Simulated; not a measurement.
# O4Na2Mn2, PBE: a self-consistent calculation at fixed positions

Program: an electronic-structure code (development build), plane waves with its own PAW datasets. The cell is strained, with displaced atoms. It was generated, and needn't be a real material.

## Input

Lengths are in Å, energies in eV and positions fractional. Keys for the starting density, mixing and convergence are left out.

```yaml
crystal:
  lattice:
    - [2.916632, -0.003144, -0.01562]
    - [-0.006971, 6.133705, 0.044086]
    - [-0.026143, 0.033284, 4.785134]
  atoms:
    - { symbol: O, position: [0.228519, 0.169031, 0.73244] }
    - { symbol: O, position: [0.761261, 0.824375, 0.257367] }
    - { symbol: Na, position: [0.234439, 0.127183, 0.251072] }
    - { symbol: Na, position: [0.731894, 0.874001, 0.75089] }
    - { symbol: O, position: [0.22896, 0.573199, 0.767585] }
    - { symbol: O, position: [0.755396, 0.414414, 0.259158] }
    - { symbol: Mn, position: [0.241134, 0.628787, 0.235565] }
    - { symbol: Mn, position: [0.744949, 0.362344, 0.764325] }
kpoints:
  mp_grid: { grid: [6, 3, 4], shift: [0.5, 0.5, 0.5] }
magnetization:
  spin_polarized: true
scf:
  occupations: { method: cold, width: 0.0379 }
hamiltonian:
  pseudopotentials: { kind: paw }
  xc: pbe
basis:
  ecutwfc: 420
```

## Result

- Free energy: -13043.6773 eV per cell, -1630.4597 eV per atom (its zero depends on the PAW datasets)
- Energy extrapolated to zero smearing: -13043.6773 eV per cell
- Valence electrons: 72
- k-points at the start of the run: 36
- Spin: collinear
- Total spin moment of the cell: about 0.0 μB

Electrons near each atom are the smooth valence density's integral over a sphere (radii in Å: O 0.95, Na 1.40, Mn 1.40). The spheres may overlap, only waves up to 11 Å⁻¹ are summed, and the values aren't ionic charges. The spin moments are the program's own, from other spheres that don't overlap.

| Atom | Electrons | Spin moment, μB |
|---|---|---|
| O 1 | 5.75 | 0.07 |
| O 2 | 5.74 | -0.07 |
| Na 3 | 8.58 | 0.00 |
| Na 4 | 8.55 | 0.00 |
| O 5 | 5.70 | -0.04 |
| O 6 | 5.69 | 0.05 |
| Mn 7 | 15.11 | -3.02 |
| Mn 8 | 15.16 | 3.02 |

Long-wave Fourier components of the smooth valence density, as the integral over the cell of the density times exp(-iG·r), in electrons:

| h k l | d, Å | Re | Im |
|---|---|---|---|
| 0 1 0 | 6.133 | -11.2 | -0.82 |
| 0 0 1 | 4.785 | 1.67 | -0.06 |
| 0 1 1 | 3.799 | 8.76 | 1.23 |
| 0 1 -1 | 3.747 | -12.7 | 0.19 |
| 0 2 0 | 3.067 | -2.64 | 0.05 |
| 1 0 0 | 2.917 | 1.82 | 0.07 |
| 1 -1 0 | 2.636 | -2.17 | 0.79 |
| 1 1 0 | 2.632 | 1.29 | 0.00 |
| 0 2 1 | 2.599 | -17.2 | -0.40 |
| 0 2 -1 | 2.565 | 17.8 | -0.13 |
| 1 0 -1 | 2.502 | 14.8 | 1.13 |
| 1 0 1 | 2.478 | -14.7 | -1.79 |
| 0 0 2 | 2.392 | -44.0 | 0.92 |
| 1 -1 -1 | 2.324 | -1.59 | 1.40 |

This state isn't known to be the ground state.
